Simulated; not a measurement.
# Mg3Tl3Ce3, PBE: a self-consistent calculation at fixed positions

Program: an electronic-structure code (development build), plane waves with its own PAW datasets. The cell is strained, with displaced atoms. It was generated, and needn't be a real material.

## Input

Lengths are in Å, energies in eV and positions fractional. Keys for the starting density, mixing and convergence are left out.

```yaml
crystal:
  lattice:
    - [3.978719, 6.638878, -0.035692]
    - [-3.949925, 6.622254, -0.100061]
    - [0.039394, -0.047967, 4.793242]
  atoms:
    - { symbol: Mg, position: [0.768175, 0.236344, 0.5163] }
    - { symbol: Mg, position: [0.253835, 0.991564, 0.503363] }
    - { symbol: Mg, position: [0.010079, 0.754757, 0.484587] }
    - { symbol: Tl, position: [0.001064, 0.000574, 0.993174] }
    - { symbol: Tl, position: [0.662491, 0.673755, 0.484184] }
    - { symbol: Tl, position: [0.330783, 0.330387, 0.503626] }
    - { symbol: Ce, position: [0.425844, 0.577887, 0.006564] }
    - { symbol: Ce, position: [0.567615, 0.005801, 0.992149] }
    - { symbol: Ce, position: [0.000701, 0.423638, 0.989506] }
kpoints:
  mp_grid: { grid: [3, 3, 4], shift: [0.0, 0.5, 0.0] }
magnetization:
  spin_polarized: false
scf:
  occupations: { method: fermi_dirac }
  lower_state_search: "off"
hamiltonian:
  pseudopotentials: { kind: paw }
  xc: pbe
basis:
  ecutwfc: 420
```

## Result

- Free energy: -59832.7006 eV per cell, -6648.0778 eV per atom (its zero depends on the PAW datasets)
- Energy extrapolated to zero smearing: -59832.2435 eV per cell
- Valence electrons: 105
- k-points at the start of the run: 19
- Spin: not polarised

Electrons near each atom are the smooth valence density's integral over a sphere (radii in Å: Mg 1.40, Tl 1.40, Ce 1.40). The spheres may overlap, only waves up to 11 Å⁻¹ are summed, and the values aren't ionic charges.

| Atom | Electrons |
|---|---|
| Mg 1 | 8.87 |
| Mg 2 | 8.92 |
| Mg 3 | 8.89 |
| Tl 4 | 11.43 |
| Tl 5 | 11.47 |
| Tl 6 | 11.47 |
| Ce 7 | 9.28 |
| Ce 8 | 9.28 |
| Ce 9 | 9.27 |

Long-wave Fourier components of the smooth valence density, as its integral over the cell times exp(-iG·r), in electrons:

| h k l | d, Å | Re | Im |
|---|---|---|---|
| 1 0 0 | 6.818 | 1.97 | -1.37 |
| 0 1 0 | 6.791 | 3.28 | 0.35 |
| 1 1 0 | 6.630 | 2.09 | -0.86 |
| 0 0 1 | 4.792 | -11.5 | 0.48 |
| 1 -1 0 | 3.964 | 9.95 | -2.64 |
| 0 1 -1 | 3.961 | 0.46 | -1.83 |
| 1 0 1 | 3.927 | 3.87 | 0.92 |
| 1 1 -1 | 3.922 | 4.00 | -0.51 |
| 1 0 -1 | 3.914 | 3.88 | 0.03 |
| 0 1 1 | 3.871 | 6.09 | 0.34 |
| 2 1 0 | 3.868 | 13.3 | 5.16 |
| 1 2 0 | 3.853 | 12.0 | -3.40 |
| 1 1 1 | 3.847 | 4.07 | 0.52 |
| 2 0 0 | 3.409 | 5.16 | 0.92 |

This state isn't known to be the ground state.
